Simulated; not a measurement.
# LaO6N3, Hartree-Fock: a self-consistent calculation at fixed positions

Program: an electronic-structure code (development build), plane waves with its own PAW datasets. The cell is strained, with displaced atoms. It was generated, and needn't be a real material.

## Input

Lengths are in Å, energies in eV and positions fractional. Keys for the starting density, mixing and convergence are left out.

```yaml
crystal:
  lattice:
    - [5.349754, 3.05363, 1.478296]
    - [-5.483058, 3.267913, 1.515599]
    - [0.118922, -6.248288, 1.332394]
  atoms:
    - { symbol: La, position: [0.283884, 0.284071, 0.287195] }
    - { symbol: O, position: [0.562177, 0.151121, 0.152189] }
    - { symbol: O, position: [0.153115, 0.563525, 0.151358] }
    - { symbol: O, position: [0.156887, 0.156097, 0.559302] }
    - { symbol: O, position: [0.601278, 0.856328, 0.862105] }
    - { symbol: O, position: [0.853924, 0.603224, 0.858407] }
    - { symbol: O, position: [0.860947, 0.86066, 0.600854] }
    - { symbol: "N", position: [0.42844, 0.886419, 0.888127] }
    - { symbol: "N", position: [0.885402, 0.4232, 0.882161] }
    - { symbol: "N", position: [0.893977, 0.894475, 0.431163] }
kpoints:
  mp_grid: { grid: [3, 3, 3], shift: [0, 0, 0] }
magnetization:
  spin_polarized: false
scf:
  occupations: { method: fermi_dirac }
hamiltonian:
  pseudopotentials: { kind: paw }
  xc: hf
basis:
  ecutwfc: 420
```

## Result

The hybrid ran on the mesh above. Its free energy and density were then corrected to a 5×5×5 mesh, by adding the change that a PBE run showed between the two meshes.

- Free energy: -10660.5652 eV per cell, -1066.0565 eV per atom (its zero depends on the PAW datasets)
- Valence electrons: 62
- k-points at the start of the run: 14
- Spin: not polarised

Electrons near each atom are the smooth valence density's integral over a sphere (radii in Å: La 1.40, O 0.95, N 1.02). The spheres may overlap, only waves up to 11 Å⁻¹ are summed, and the values aren't ionic charges.

| Atom | Electrons |
|---|---|
| La 1 | 7.80 |
| O 2 | 6.08 |
| O 3 | 6.01 |
| O 4 | 5.99 |
| O 5 | 6.10 |
| O 6 | 5.94 |
| O 7 | 6.02 |
| N 8 | 5.96 |
| N 9 | 5.59 |
| N 10 | 5.69 |

Long-wave Fourier components of the smooth valence density, as its integral over the cell times exp(-iG·r), in electrons:

| h k l | d, Å | Re | Im |
|---|---|---|---|
| 0 1 -1 | 5.518 | 4.73 | 0.87 |
| 1 -1 0 | 5.413 | 4.90 | 0.06 |
| 1 0 -1 | 5.333 | 4.43 | 0.47 |
| 0 1 0 | 3.973 | 4.56 | 2.15 |
| 1 0 0 | 3.934 | 4.29 | 2.21 |
| 0 0 1 | 3.878 | 4.28 | 2.38 |
| 1 1 -1 | 3.238 | -20.8 | 0.44 |
| 1 -2 1 | 3.182 | -9.81 | 2.90 |
| 1 -1 1 | 3.169 | -20.4 | 0.99 |
| 1 -1 -1 | 3.136 | -20.4 | -0.66 |
| 1 1 -2 | 3.133 | -10.7 | 3.43 |
| 2 -1 -1 | 3.075 | -9.58 | -2.82 |
| 0 2 -1 | 2.818 | 12.2 | -4.45 |
| 1 -2 0 | 2.770 | 12.0 | 4.48 |

This state isn't known to be the ground state.
